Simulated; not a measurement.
# Ba2CuBrO2, PBE +U: a self-consistent calculation at fixed positions

Program: an electronic-structure code (development build), plane waves with its own PAW datasets. The cell is strained, with displaced atoms. It was generated, and needn't be a real material.

## Input

Lengths are in Å, energies in eV and positions fractional. Keys for the starting density, mixing and convergence are left out.

```yaml
crystal:
  lattice:
    - [4.368752, -0.060791, 0.040389]
    - [-2.237023, 3.863498, -0.035853]
    - [-2.109413, 1.266684, 9.706563]
  atoms:
    - { symbol: Ba, position: [0.711326, 0.22211, 0.215421] }
    - { symbol: Ba, position: [0.293992, 0.781439, 0.748337] }
    - { symbol: Cu, position: [0.485786, 0.492289, 0.519449] }
    - { symbol: Br, position: [0.005584, 0.994961, 0.00085] }
    - { symbol: O, position: [0.469516, 0.597355, 0.320727] }
    - { symbol: O, position: [0.549872, 0.41825, 0.697173] }
kpoints:
  mp_grid: { grid: [5, 5, 2], shift: [0.0, 0.0, 0.5] }
magnetization:
  spin_polarized: true
scf:
  occupations: { method: fermi_dirac }
hamiltonian:
  pseudopotentials: { kind: paw }
  xc: pbe
  hubbard:
    projectors: all-electron-ortho-atomic
    sites: [{ species: Cu, l: d, u_eff: 1.85 }]
total_charge: 2
basis:
  ecutwfc: 420
```

## Result

- Free energy: -22458.7827 eV per cell, -3743.1305 eV per atom (its zero depends on the PAW datasets)
- Energy extrapolated to zero smearing: -22458.7279 eV per cell
- Valence electrons: 56
- k-points at the start of the run: 25
- Spin: collinear
- Total spin moment of the cell: about 1.9 μB

Electrons near each atom are the smooth valence density's integral over a sphere (radii in Å: Ba 1.40, Cu 1.40, Br 1.40, O 0.95). The spheres may overlap, only waves up to 11 Å⁻¹ are summed, and the values aren't ionic charges. The spin moments are the program's own, from other spheres that don't overlap.

| Atom | Electrons | Spin moment, μB |
|---|---|---|
| Ba 1 | 7.26 | 0.02 |
| Ba 2 | 7.29 | 0.02 |
| Cu 3 | 18.85 | 0.50 |
| Br 4 | 5.94 | 0.15 |
| O 5 | 5.41 | 0.60 |
| O 6 | 5.58 | 0.40 |

Eigenvalues of the Hubbard occupation matrices (spin up; spin down):

- Cu 3 3d: 0.92 0.99 0.99 1.00 1.00; 0.77 0.79 0.92 1.00 1.00

Long-wave Fourier components of the smooth valence density, as its integral over the cell times exp(-iG·r), in electrons:

| h k l | d, Å | Re | Im |
|---|---|---|---|
| 0 0 1 | 9.730 | -14.3 | 2.66 |
| 0 0 2 | 4.865 | 1.66 | -6.02 |
| 0 1 0 | 3.803 | -18.4 | -0.23 |
| 1 -1 -1 | 3.797 | -21.2 | -3.20 |
| 1 -1 0 | 3.732 | 16.9 | 0.30 |
| 1 0 0 | 3.725 | -23.8 | -0.90 |
| 0 1 1 | 3.699 | 18.6 | -2.88 |
| 1 0 -1 | 3.622 | 15.8 | 4.35 |
| 0 1 -1 | 3.404 | 25.2 | 1.68 |
| 1 -1 -2 | 3.370 | 26.2 | 2.22 |
| 1 0 1 | 3.352 | 27.5 | -0.08 |
| 0 0 3 | 3.244 | -4.43 | 3.00 |
| 1 -1 1 | 3.239 | -9.07 | 0.59 |
| 0 1 2 | 3.192 | -12.1 | 2.00 |

This state isn't known to be the ground state.
